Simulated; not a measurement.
# Fe2Ge2Pr, PBE: a self-consistent calculation at fixed positions

Program: an electronic-structure code (development build), plane waves with its own PAW datasets. The cell matches entry 1541198 of the Crystallography Open Database, at 1.041 times its volume per atom.

## Input

Lengths are in Å, energies in eV and positions fractional. Keys for the starting density, mixing and convergence are left out.

```yaml
crystal:
  lattice:
    - [-2.06185418, 2.06185418, 5.30791902]
    - [2.06185418, -2.06185418, 5.30791902]
    - [2.06185418, 2.06185418, -5.30791902]
  atoms:
    - { symbol: Fe, position: [0.75, 0.25, 0.5], spin: 4.0 }
    - { symbol: Fe, position: [0.25, 0.75, 0.5], spin: 4.0 }
    - { symbol: Ge, position: [0.372, 0.372, 0.0] }
    - { symbol: Ge, position: [0.628, 0.628, 0.0] }
    - { symbol: Pr, position: [0.0, 0.0, 0.0], spin: 2.0 }
kpoints:
  mp_grid: { grid: [5, 5, 6], shift: [0.5, 0.5, 0.5] }
magnetization:
  spin_polarized: true
scf:
  occupations: { method: fermi_dirac }
hamiltonian:
  pseudopotentials: { kind: paw }
  xc: pbe
basis:
  ecutwfc: 420
```

## Result

- Free energy: -24487.6634 eV per cell, -4897.5327 eV per atom (its zero depends on the PAW datasets)
- Energy extrapolated to zero smearing: -24487.5067 eV per cell
- Valence electrons: 73
- k-points at the start of the run: 45
- Spin: collinear
- Total spin moment of the cell: about 1.8 μB

Electrons near each atom are the smooth valence density's integral over a sphere (radii in Å: Fe 1.40, Ge 1.40, Pr 1.40). The spheres may overlap, only waves up to 11 Å⁻¹ are summed, and the values aren't ionic charges. The spin moments are the program's own, from other spheres that don't overlap.

| Atom | Electrons | Spin moment, μB |
|---|---|---|
| Fe 1 | 15.67 | 2.09 |
| Fe 2 | 15.67 | 2.09 |
| Ge 3 | 13.21 | -0.05 |
| Ge 4 | 13.21 | -0.05 |
| Pr 5 | 10.49 | -2.13 |

Long-wave Fourier components of the smooth valence density, as its integral over the cell times exp(-iG·r), in electrons:

| h k l | d, Å | Re | Im |
|---|---|---|---|
| 1 1 -1 | 5.308 | -19.8 | 0.00 |
| 0 1 0 | 3.844 | -7.67 | 0.00 |
| 0 1 -1 | 3.844 | -7.68 | 0.00 |
| 1 0 0 | 3.844 | -7.67 | 0.00 |
| 1 0 -1 | 3.844 | -7.68 | 0.00 |
| 0 0 1 | 2.916 | 1.89 | 0.00 |
| 1 -1 0 | 2.916 | 1.89 | 0.00 |
| 1 2 -1 | 2.685 | 18.2 | 0.00 |
| 1 2 -2 | 2.685 | 18.2 | 0.00 |
| 2 1 -2 | 2.685 | 18.2 | 0.00 |
| 2 1 -1 | 2.685 | 18.2 | 0.00 |
| 2 2 -2 | 2.654 | 7.69 | 0.00 |
| 0 2 -1 | 2.556 | 24.2 | 0.00 |
| 1 1 0 | 2.556 | 24.2 | 0.00 |

This state isn't known to be the ground state. An open f shell has many self-consistent states, and a run often ends in a higher one.
